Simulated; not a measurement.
# P2Rb2H4O8, r2SCAN: a self-consistent calculation at fixed positions

Program: an electronic-structure code (development build), plane waves with its own PAW datasets. The cell comes from a database entry, at a slightly scaled volume.

## Input

Lengths are in Å, energies in eV and positions fractional. Keys for the starting density, mixing and convergence are left out.

```yaml
crystal:
  lattice:
    - [6.241118, 0.0, 4.611061]
    - [0.0, 6.278544, 0.0]
    - [-1.601227, 0.0, 4.611061]
  atoms:
    - { symbol: P, position: [0.2458, 0.75, 0.2883] }
    - { symbol: P, position: [0.7542, 0.25, 0.7117] }
    - { symbol: Rb, position: [0.2619, 0.25, 0.7904] }
    - { symbol: Rb, position: [0.7381, 0.75, 0.2096] }
    - { symbol: H, position: [0.413101, 0.75, 0.791759] }
    - { symbol: H, position: [0.586899, 0.25, 0.208241] }
    - { symbol: O, position: [0.3998, 0.75, 0.9987] }
    - { symbol: O, position: [0.6002, 0.25, 0.0013] }
    - { symbol: O, position: [0.3355, 0.75, 0.5204] }
    - { symbol: O, position: [0.6645, 0.25, 0.4796] }
    - { symbol: H, position: [0.0, 0.5, 0.5] }
    - { symbol: H, position: [0.0, 0.0, 0.5] }
    - { symbol: O, position: [0.1303, 0.55, 0.2878] }
    - { symbol: O, position: [0.8697, 0.05, 0.7122] }
    - { symbol: O, position: [0.8697, 0.45, 0.7122] }
    - { symbol: O, position: [0.1303, 0.95, 0.2878] }
kpoints:
  mp_grid: { grid: [3, 3, 4], shift: [0.0, 0.5, 0.5] }
magnetization:
  spin_polarized: false
scf:
  occupations: { method: fermi_dirac }
  lower_state_search: "off"
hamiltonian:
  pseudopotentials: { kind: paw }
  xc: r2scan
basis:
  ecutwfc: 500
```

## Result

- Free energy: -12696.2591 eV per cell, -793.5162 eV per atom (its zero depends on the PAW datasets)
- Energy extrapolated to zero smearing: -12696.2591 eV per cell
- Valence electrons: 80
- k-points at the start of the run: 12
- Spin: not polarised

Electrons near each atom are the smooth valence density's integral over a sphere (radii in Å: P 1.39, Rb 1.40, H 0.66, O 0.95). The spheres may overlap, only waves up to 11 Å⁻¹ are summed, and the values aren't ionic charges.

| Atom | Electrons |
|---|---|
| P 1 | 9.84 |
| P 2 | 9.84 |
| Rb 3 | 7.44 |
| Rb 4 | 7.44 |
| H 5 | 0.99 |
| H 6 | 0.99 |
| O 7 | 6.08 |
| O 8 | 6.08 |
| O 9 | 5.95 |
| O 10 | 5.95 |
| H 11 | 0.72 |
| H 12 | 0.72 |
| O 13 | 5.95 |
| O 14 | 5.95 |
| O 15 | 5.95 |
| O 16 | 5.95 |

Long-wave Fourier components of the smooth valence density, as the integral over the cell of the density times exp(-iG·r), in electrons:

| h k l | d, Å | Re | Im |
|---|---|---|---|
| 1 0 0 | 7.408 | -0.12 | 0.00 |
| 1 1 0 | 4.790 | 14.9 | 0.00 |
| 1 -1 0 | 4.790 | -14.9 | 0.00 |
| 0 0 1 | 4.660 | -4.32 | 0.00 |
| 1 0 1 | 4.611 | -15.7 | 0.00 |
| 0 1 1 | 3.742 | 18.2 | 0.00 |
| 0 1 -1 | 3.742 | -18.2 | 0.00 |
| 1 1 1 | 3.716 | -2.22 | 0.00 |
| 1 -1 1 | 3.716 | 2.22 | 0.00 |
| 2 0 0 | 3.704 | -16.1 | 0.00 |
| 1 0 -1 | 3.503 | -1.06 | 0.00 |
| 2 0 1 | 3.441 | -17.2 | 0.00 |
| 2 1 0 | 3.190 | -10.9 | 0.00 |
| 2 -1 0 | 3.190 | 10.9 | 0.00 |

This state isn't known to be the ground state.
